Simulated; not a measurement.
# C6NOH7, r2SCAN: a self-consistent calculation at fixed positions

Program: an electronic-structure code (development build), plane waves with its own PAW datasets. The system is an isolated atom, molecule or cluster in a periodic box.

## Input

Lengths are in Å, energies in eV and positions fractional. Keys for the starting density, mixing and convergence are left out.

```yaml
crystal:
  lattice:
    - [12.865469, 0.0, 0.0]
    - [0.0, 13.999061, 0.0]
    - [0.0, 0.0, 15.816324]
  atoms:
    - { symbol: C, position: [0.574167648, 0.424196449, 0.52448932] }
    - { symbol: "N", position: [0.5976706, 0.357340975, 0.457598059] }
    - { symbol: C, position: [0.598845313, 0.414232934, 0.390750337] }
    - { symbol: C, position: [0.579680381, 0.505761748, 0.373390501] }
    - { symbol: C, position: [0.559087564, 0.56269054, 0.445465176] }
    - { symbol: C, position: [0.555902793, 0.51177703, 0.524679802] }
    - { symbol: O, position: [0.536443306, 0.566056677, 0.598036074] }
    - { symbol: C, position: [0.430929932, 0.555703997, 0.628524455] }
    - { symbol: H, position: [0.575371299, 0.390642283, 0.586477355] }
    - { symbol: H, position: [0.611173294, 0.36964209, 0.328633081] }
    - { symbol: H, position: [0.572189002, 0.537558259, 0.316283225] }
    - { symbol: H, position: [0.543439181, 0.642659025, 0.440014405] }
    - { symbol: H, position: [0.425753457, 0.597703113, 0.683716775] }
    - { symbol: H, position: [0.428170617, 0.481473083, 0.632038987] }
    - { symbol: H, position: [0.388826706, 0.58378859, 0.576997084] }
kpoints:
  mp_grid: { grid: [1, 1, 1], shift: [0.0, 0.0, 0.0] }
magnetization:
  spin_polarized: false
scf:
  occupations: { method: fermi_dirac }
  lower_state_search: "off"
hamiltonian:
  pseudopotentials: { kind: paw }
  xc: r2scan
basis:
  ecutwfc: 500
```

## Result

- Free energy: -2571.5036 eV per cell, -171.4336 eV per atom (its zero depends on the PAW datasets)
- Energy extrapolated to zero smearing: -2571.5036 eV per cell
- Valence electrons: 42
- k-points at the start of the run: 1
- Spin: not polarised

Electrons near each atom are the smooth valence density's integral over a sphere (radii in Å: C 1.06, N 1.02, O 0.95, H 0.66). The spheres may overlap, only waves up to 11 Å⁻¹ are summed, and the values aren't ionic charges.

| Atom | Electrons |
|---|---|
| C 1 | 4.94 |
| N 2 | 5.32 |
| C 3 | 4.93 |
| C 4 | 4.88 |
| C 5 | 4.51 |
| C 6 | 5.12 |
| O 7 | 5.97 |
| C 8 | 4.83 |
| H 9 | 0.89 |
| H 10 | 0.80 |
| H 11 | 0.97 |
| H 12 | 0.81 |
| H 13 | 0.93 |
| H 14 | 0.95 |
| H 15 | 0.94 |

Long-wave Fourier components of the smooth valence density, as its integral over the cell times exp(-iG·r), in electrons:

| h k l | d, Å | Re | Im |
|---|---|---|---|
| 0 0 1 | 15.816 | -34.1 | 0.05 |
| 0 1 0 | 13.999 | -35.9 | -1.50 |
| 1 0 0 | 12.866 | -36.4 | 11.5 |
| 0 1 1 | 10.483 | 24.7 | 1.32 |
| 0 1 -1 | 10.483 | 33.2 | 2.48 |
| 1 0 1 | 9.980 | 35.1 | -10.8 |
| 1 0 -1 | 9.980 | 24.1 | -9.37 |
| 1 1 0 | 9.473 | 35.6 | -8.81 |
| 1 -1 0 | 9.473 | 26.9 | -9.77 |
| 1 1 1 | 8.127 | -29.9 | 7.52 |
| 1 1 -1 | 8.127 | -27.7 | 6.74 |
| 1 -1 1 | 8.127 | -29.9 | 10.8 |
| 1 -1 -1 | 8.127 | -13.5 | 7.33 |
| 0 0 2 | 7.908 | 16.2 | -0.40 |

This state isn't known to be the ground state.
